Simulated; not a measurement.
# Mg4Cl4Ge4, a composed functional: a self-consistent calculation at fixed positions

Program: an electronic-structure code (development build), plane waves with its own PAW datasets. The cell is a known structure type with other elements put in, at an estimated volume. It was generated, and needn't be a real material.

## Input

Lengths are in Å, energies in eV and positions fractional. Keys for the starting density, mixing and convergence are left out.

```yaml
crystal:
  lattice:
    - [7.225737, 0.0, 0.0]
    - [0.0, 4.544264, 0.0]
    - [0.0, 0.0, 7.748545]
  atoms:
    - { symbol: Mg, position: [0.00194, 0.25, 0.68763] }
    - { symbol: Mg, position: [0.49806, 0.75, 0.18763] }
    - { symbol: Mg, position: [0.50194, 0.25, 0.81237] }
    - { symbol: Mg, position: [0.99806, 0.75, 0.31237] }
    - { symbol: Cl, position: [0.34605, 0.25, 0.44589] }
    - { symbol: Cl, position: [0.15395, 0.75, 0.94589] }
    - { symbol: Cl, position: [0.84605, 0.25, 0.05411] }
    - { symbol: Cl, position: [0.65395, 0.75, 0.55411] }
    - { symbol: Ge, position: [0.21043, 0.25, 0.11862] }
    - { symbol: Ge, position: [0.28957, 0.75, 0.61862] }
    - { symbol: Ge, position: [0.71043, 0.25, 0.38138] }
    - { symbol: Ge, position: [0.78957, 0.75, 0.88138] }
kpoints:
  mp_grid: { grid: [3, 4, 3], shift: [0.0, 0.0, 0.0] }
magnetization:
  spin_polarized: false
scf:
  occupations: { method: fermi_dirac }
  lower_state_search: "off"
hamiltonian:
  pseudopotentials: { kind: paw }
  xc: { exchange: pbe, correlation: pbe }
basis:
  ecutwfc: 420
```

## Result

- Free energy: -29191.3571 eV per cell, -2432.6131 eV per atom (its zero depends on the PAW datasets)
- Energy extrapolated to zero smearing: -29191.2219 eV per cell
- Valence electrons: 124
- k-points at the start of the run: 12
- Spin: not polarised

Electrons near each atom are the smooth valence density's integral over a sphere (radii in Å: Mg 1.40, Cl 1.28, Ge 1.40). The spheres may overlap, only waves up to 11 Å⁻¹ are summed, and the values aren't ionic charges.

| Atom | Electrons |
|---|---|
| Mg 1 | 8.76 |
| Mg 2 | 8.76 |
| Mg 3 | 8.76 |
| Mg 4 | 8.76 |
| Cl 5 | 6.24 |
| Cl 6 | 6.24 |
| Cl 7 | 6.24 |
| Cl 8 | 6.24 |
| Ge 9 | 12.63 |
| Ge 10 | 12.63 |
| Ge 11 | 12.63 |
| Ge 12 | 12.63 |

Long-wave Fourier components of the smooth valence density, as its integral over the cell times exp(-iG·r), in electrons:

| h k l | d, Å | Re | Im |
|---|---|---|---|
| 1 0 1 | 5.285 | 7.44 | 0.00 |
| 1 0 -1 | 5.285 | 7.44 | 0.00 |
| 0 1 1 | 3.920 | -7.04 | 0.00 |
| 0 1 -1 | 3.920 | 7.04 | 0.00 |
| 0 0 2 | 3.874 | -4.40 | 0.00 |
| 2 0 0 | 3.613 | -13.0 | 0.00 |
| 1 1 1 | 3.446 | -16.5 | 0.00 |
| 1 1 -1 | 3.446 | -16.5 | 0.00 |
| 1 -1 1 | 3.446 | 16.5 | 0.00 |
| 1 -1 -1 | 3.446 | 16.5 | 0.00 |
| 1 0 2 | 3.414 | -31.5 | 0.00 |
| 1 0 -2 | 3.414 | 31.5 | 0.00 |
| 2 0 1 | 3.274 | -7.76 | 0.00 |
| 2 0 -1 | 3.274 | 7.76 | 0.00 |

This state isn't known to be the ground state.
